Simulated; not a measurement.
# Sb4Sr4Ca4, r2SCAN: a self-consistent calculation at fixed positions

Program: an electronic-structure code (development build), plane waves with its own PAW datasets. The cell is a known structure type with other elements put in, at an estimated volume. It was generated, and needn't be a real material.

## Input

Lengths are in Å, energies in eV and positions fractional. Keys for the starting density, mixing and convergence are left out.

```yaml
crystal:
  lattice:
    - [8.314185, 0.0, 0.0]
    - [0.0, 5.070197, 0.0]
    - [0.0, 0.0, 9.517001]
  atoms:
    - { symbol: Sb, position: [0.2622, 0.25, 0.3887] }
    - { symbol: Sb, position: [0.2378, 0.75, 0.8887] }
    - { symbol: Sb, position: [0.7622, 0.25, 0.1113] }
    - { symbol: Sb, position: [0.7378, 0.75, 0.6113] }
    - { symbol: Sr, position: [0.0218, 0.25, 0.6801] }
    - { symbol: Sr, position: [0.4782, 0.75, 0.1801] }
    - { symbol: Sr, position: [0.5218, 0.25, 0.8199] }
    - { symbol: Sr, position: [0.9782, 0.75, 0.3199] }
    - { symbol: Ca, position: [0.1492, 0.25, 0.0693] }
    - { symbol: Ca, position: [0.3508, 0.75, 0.5693] }
    - { symbol: Ca, position: [0.6492, 0.25, 0.4307] }
    - { symbol: Ca, position: [0.8508, 0.75, 0.9307] }
kpoints:
  mp_grid: { grid: [2, 4, 2], shift: [0.0, 0.5, 0.0] }
magnetization:
  spin_polarized: false
scf:
  occupations: { method: fermi_dirac, width: 0.0289 }
  lower_state_search: "off"
hamiltonian:
  pseudopotentials: { kind: paw }
  xc: r2scan
basis:
  ecutwfc: 500
```

## Result

- Free energy: -47514.8538 eV per cell, -3959.5711 eV per atom (its zero depends on the PAW datasets)
- Energy extrapolated to zero smearing: -47514.8307 eV per cell
- Valence electrons: 140
- k-points at the start of the run: 8
- Spin: not polarised

Electrons near each atom are the smooth valence density's integral over a sphere (radii in Å: Sb 1.40, Sr 1.40, Ca 1.40). The spheres may overlap, only waves up to 11 Å⁻¹ are summed, and the values aren't ionic charges.

| Atom | Electrons |
|---|---|
| Sb 1 | 13.21 |
| Sb 2 | 13.21 |
| Sb 3 | 13.21 |
| Sb 4 | 13.21 |
| Sr 5 | 8.02 |
| Sr 6 | 8.02 |
| Sr 7 | 8.02 |
| Sr 8 | 8.02 |
| Ca 9 | 8.45 |
| Ca 10 | 8.45 |
| Ca 11 | 8.45 |
| Ca 12 | 8.45 |

Long-wave Fourier components of the smooth valence density, as its integral over the cell times exp(-iG·r), in electrons:

| h k l | d, Å | Re | Im |
|---|---|---|---|
| 1 0 1 | 6.261 | 7.70 | 0.00 |
| 1 0 -1 | 6.261 | 7.70 | 0.00 |
| 0 0 2 | 4.758 | 9.97 | 0.00 |
| 0 1 1 | 4.475 | -18.3 | 0.00 |
| 0 1 -1 | 4.475 | 18.3 | 0.00 |
| 2 0 0 | 4.157 | -28.6 | 0.00 |
| 1 0 2 | 4.130 | 24.2 | 0.00 |
| 1 0 -2 | 4.130 | -24.2 | 0.00 |
| 1 1 1 | 3.940 | 14.9 | 0.00 |
| 1 1 -1 | 3.940 | 14.9 | 0.00 |
| 1 -1 1 | 3.940 | -14.9 | 0.00 |
| 1 -1 -1 | 3.940 | -14.9 | 0.00 |
| 2 0 1 | 3.809 | -0.86 | 0.00 |
| 2 0 -1 | 3.809 | 0.86 | 0.00 |

This state isn't known to be the ground state.
